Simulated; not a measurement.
# BeCu, r2SCAN +U with spin-orbit coupling: a self-consistent calculation at fixed positions

Program: an electronic-structure code (development build), plane waves with its own PAW datasets. The cell is strained, with displaced atoms. It was generated, and needn't be a real material.

## Input

Lengths are in Å, energies in eV and positions fractional. Keys for the starting density, mixing and convergence are left out.

```yaml
crystal:
  lattice:
    - [2.728725, 0.01033, 0.000123]
    - [0.01033, 2.709196, -0.000758]
    - [0.000123, -0.000758, 2.72837]
  atoms:
    - { symbol: Be, position: [0.012652, 0.960069, 0.021629] }
    - { symbol: Cu, position: [0.531428, 0.586339, 0.486012], spin: 1, spin_axis: [5.0e-05, -0.00028, 1.0] }
kpoints:
  mp_grid: { grid: [7, 7, 7], shift: [0.0, 0.0, 0.0] }
magnetization:
  noncollinear: true
  spin_orbit: true
scf:
  occupations: { method: fermi_dirac }
hamiltonian:
  pseudopotentials: { kind: paw_fr }
  xc: r2scan
  hubbard:
    projectors: all-electron-ortho-atomic
    sites: [{ species: Cu, l: d, u_eff: 6.24 }]
basis:
  ecutwfc: 500
```

## Result

- Free energy: -6722.2982 eV per cell, -3361.1491 eV per atom (its zero depends on the PAW datasets)
- Energy extrapolated to zero smearing: -6722.2940 eV per cell
- Valence electrons: 21
- k-points at the start of the run: 343
- Spin: spinor wavefunctions, with every site's spin moment under 0.01 μB

Electrons near each atom are the smooth valence density's integral over a sphere (radii in Å: Be 1.31, Cu 1.40). The spheres may overlap, only waves up to 11 Å⁻¹ are summed, and the values aren't ionic charges.

| Atom | Electrons |
|---|---|
| Be 1 | 2.21 |
| Cu 2 | 19.04 |

Eigenvalues of the Hubbard occupation matrices (spin and orbital together):

- Cu 2 3d: 0.98 0.98 0.99 0.99 0.99 0.99 0.99 0.99 0.99 0.99

Long-wave Fourier components of the smooth valence density, as the integral over the cell of the density times exp(-iG·r), in electrons:

| h k l | d, Å | Re | Im |
|---|---|---|---|
| 1 0 0 | 2.729 | -13.3 | 2.72 |
| 0 0 1 | 2.728 | -13.5 | -1.30 |
| 0 1 0 | 2.709 | -11.5 | 7.35 |
| 1 1 0 | 1.930 | 8.13 | -7.43 |
| 1 0 1 | 1.929 | 11.0 | -1.21 |
| 1 0 -1 | 1.929 | 10.6 | -3.10 |
| 0 1 -1 | 1.923 | 8.86 | -6.47 |
| 0 1 1 | 1.922 | 9.88 | -4.82 |
| 1 -1 0 | 1.915 | 10.3 | 3.71 |
| 1 1 -1 | 1.576 | -6.24 | 6.71 |
| 1 1 1 | 1.575 | -7.31 | 5.54 |
| 1 -1 1 | 1.568 | -8.29 | -3.78 |
| 1 -1 -1 | 1.567 | -8.83 | -2.30 |
| 2 0 0 | 1.364 | 7.00 | -2.93 |

This state isn't known to be the ground state.
